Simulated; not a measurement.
# MnInNi2, r2SCAN: a self-consistent calculation at fixed positions

Program: an electronic-structure code (development build), plane waves with its own PAW datasets. The cell matches entry 1537968 of the Crystallography Open Database, at 0.989 times its volume per atom.

## Input

Lengths are in Å, energies in eV and positions fractional. Keys for the starting density, mixing and convergence are left out.

```yaml
crystal:
  lattice:
    - [0.0, 3.026715, 3.026715]
    - [3.026715, 0.0, 3.026715]
    - [3.026715, 3.026715, 0.0]
  atoms:
    - { symbol: Mn, position: [0.5, 0.5, 0.5] }
    - { symbol: In, position: [0.0, 0.0, 0.0] }
    - { symbol: Ni, position: [0.25, 0.25, 0.25] }
    - { symbol: Ni, position: [0.75, 0.75, 0.75] }
kpoints:
  mp_grid: { grid: [5, 5, 5], shift: [0.0, 0.0, 0.0] }
magnetization:
  spin_polarized: false
scf:
  occupations: { method: fermi_dirac }
  lower_state_search: "off"
hamiltonian:
  pseudopotentials: { kind: paw }
  xc: r2scan
basis:
  ecutwfc: 500
```

## Result

- Free energy: -21204.7077 eV per cell, -5301.1769 eV per atom (its zero depends on the PAW datasets)
- Energy extrapolated to zero smearing: -21204.5540 eV per cell
- Valence electrons: 64
- k-points at the start of the run: 10
- Spin: not polarised

Electrons near each atom are the smooth valence density's integral over a sphere (radii in Å: Mn 1.40, In 1.40, Ni 1.38). The spheres may overlap, only waves up to 11 Å⁻¹ are summed, and the values aren't ionic charges.

| Atom | Electrons |
|---|---|
| Mn 1 | 14.46 |
| In 2 | 11.81 |
| Ni 3 | 17.71 |
| Ni 4 | 17.71 |

Long-wave Fourier components of the smooth valence density, as its integral over the cell times exp(-iG·r), in electrons:

| h k l | d, Å | Re | Im |
|---|---|---|---|
| 0 0 1 | 3.495 | -2.77 | 0.00 |
| 0 1 0 | 3.495 | -2.77 | 0.00 |
| 1 0 0 | 3.495 | -2.77 | 0.00 |
| 1 1 1 | 3.495 | -2.77 | 0.00 |
| 0 1 1 | 3.027 | -9.35 | 0.00 |
| 1 0 1 | 3.027 | -9.35 | 0.00 |
| 1 1 0 | 3.027 | -9.35 | 0.00 |
| 1 2 1 | 2.140 | 35.3 | 0.00 |
| 2 1 1 | 2.140 | 35.3 | 0.00 |
| 0 1 -1 | 2.140 | 35.3 | 0.00 |
| 1 0 -1 | 2.140 | 35.3 | 0.00 |
| 1 1 2 | 2.140 | 35.3 | 0.00 |
| 1 -1 0 | 2.140 | 35.3 | 0.00 |
| 0 1 2 | 1.825 | -2.62 | 0.00 |

This state isn't known to be the ground state.
